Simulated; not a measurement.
# Nb2CdSe2O6, PBE +U: a self-consistent calculation at fixed positions

Program: an electronic-structure code (development build), plane waves with its own PAW datasets. The cell is a known structure type with other elements put in, then strained and with its atoms displaced. It was generated, and needn't be a real material.

## Input

Lengths are in Å, energies in eV and positions fractional. Keys for the starting density, mixing and convergence are left out.

```yaml
crystal:
  lattice:
    - [5.115923, 0.01247, 0.027605]
    - [-2.547162, 4.437728, 0.018276]
    - [0.023403, -2.921575, 5.865458]
  atoms:
    - { symbol: Nb, position: [0.829109, 0.589855, 0.390244], spin: 1.0 }
    - { symbol: Nb, position: [0.165114, 0.3581, 0.580589], spin: 1.0 }
    - { symbol: Cd, position: [0.986658, 0.997758, 0.01247] }
    - { symbol: Se, position: [0.657437, 0.253487, 0.863126] }
    - { symbol: Se, position: [0.354373, 0.740113, 0.116359] }
    - { symbol: O, position: [0.694227, 0.975896, 0.761633] }
    - { symbol: O, position: [0.728698, 0.514672, 0.7993] }
    - { symbol: O, position: [0.284757, 0.031985, 0.788123] }
    - { symbol: O, position: [0.293023, 0.031008, 0.231794] }
    - { symbol: O, position: [0.69405, 0.960818, 0.238027] }
    - { symbol: O, position: [0.259855, 0.516956, 0.230262] }
kpoints:
  mp_grid: { grid: [4, 5, 3], shift: [0.5, 0.5, 0.5] }
magnetization:
  spin_polarized: true
scf:
  occupations: { method: fermi_dirac, width: 0.0518 }
hamiltonian:
  pseudopotentials: { kind: paw }
  xc: pbe
  hubbard:
    sites: [{ species: Nb, l: d, u_eff: 3.95 }]
    projectors: all-electron-ortho-atomic
basis:
  ecutwfc: 420
```

## Result

- Free energy: -31673.2789 eV per cell, -2879.3890 eV per atom (its zero depends on the PAW datasets)
- Energy extrapolated to zero smearing: -31673.2789 eV per cell
- Valence electrons: 114
- k-points at the start of the run: 30
- Spin: collinear
- Total spin moment of the cell: about 0.0 μB

Electrons near each atom are the smooth valence density's integral over a sphere (radii in Å: Nb 1.40, Cd 1.40, Se 1.40, O 0.95). The spheres may overlap, only waves up to 11 Å⁻¹ are summed, and the values aren't ionic charges. The spin moments are the program's own, from other spheres that don't overlap.

| Atom | Electrons | Spin moment, μB |
|---|---|---|
| Nb 1 | 11.27 | 2.31 |
| Nb 2 | 11.25 | -2.30 |
| Cd 3 | 19.51 | 0.00 |
| Se 4 | 20.07 | 0.00 |
| Se 5 | 19.35 | 0.00 |
| O 6 | 6.28 | -0.02 |
| O 7 | 6.32 | -0.01 |
| O 8 | 5.95 | -0.01 |
| O 9 | 6.03 | 0.02 |
| O 10 | 6.10 | 0.01 |
| O 11 | 6.16 | 0.00 |

Long-wave Fourier components of the smooth valence density, as its integral over the cell times exp(-iG·r), in electrons:

| h k l | d, Å | Re | Im |
|---|---|---|---|
| 0 0 1 | 5.886 | 24.7 | -2.10 |
| 1 0 0 | 4.325 | 3.44 | 1.74 |
| 0 1 -1 | 4.295 | 1.42 | 2.42 |
| 1 -1 0 | 4.290 | -1.21 | 1.63 |
| 0 1 0 | 3.992 | 11.4 | -0.96 |
| 1 -1 1 | 3.959 | 9.87 | -0.21 |
| 1 0 -1 | 3.943 | 12.7 | 3.21 |
| 1 0 1 | 3.157 | -16.2 | -0.58 |
| 1 -1 -1 | 3.122 | -11.1 | 0.57 |
| 0 1 -2 | 3.110 | -12.4 | 4.03 |
| 0 0 2 | 2.943 | -6.87 | 1.27 |
| 0 1 1 | 2.784 | 39.5 | 3.68 |
| 1 -1 2 | 2.763 | 42.9 | -0.36 |
| 1 0 -2 | 2.743 | 48.9 | -0.82 |

This state isn't known to be the ground state.
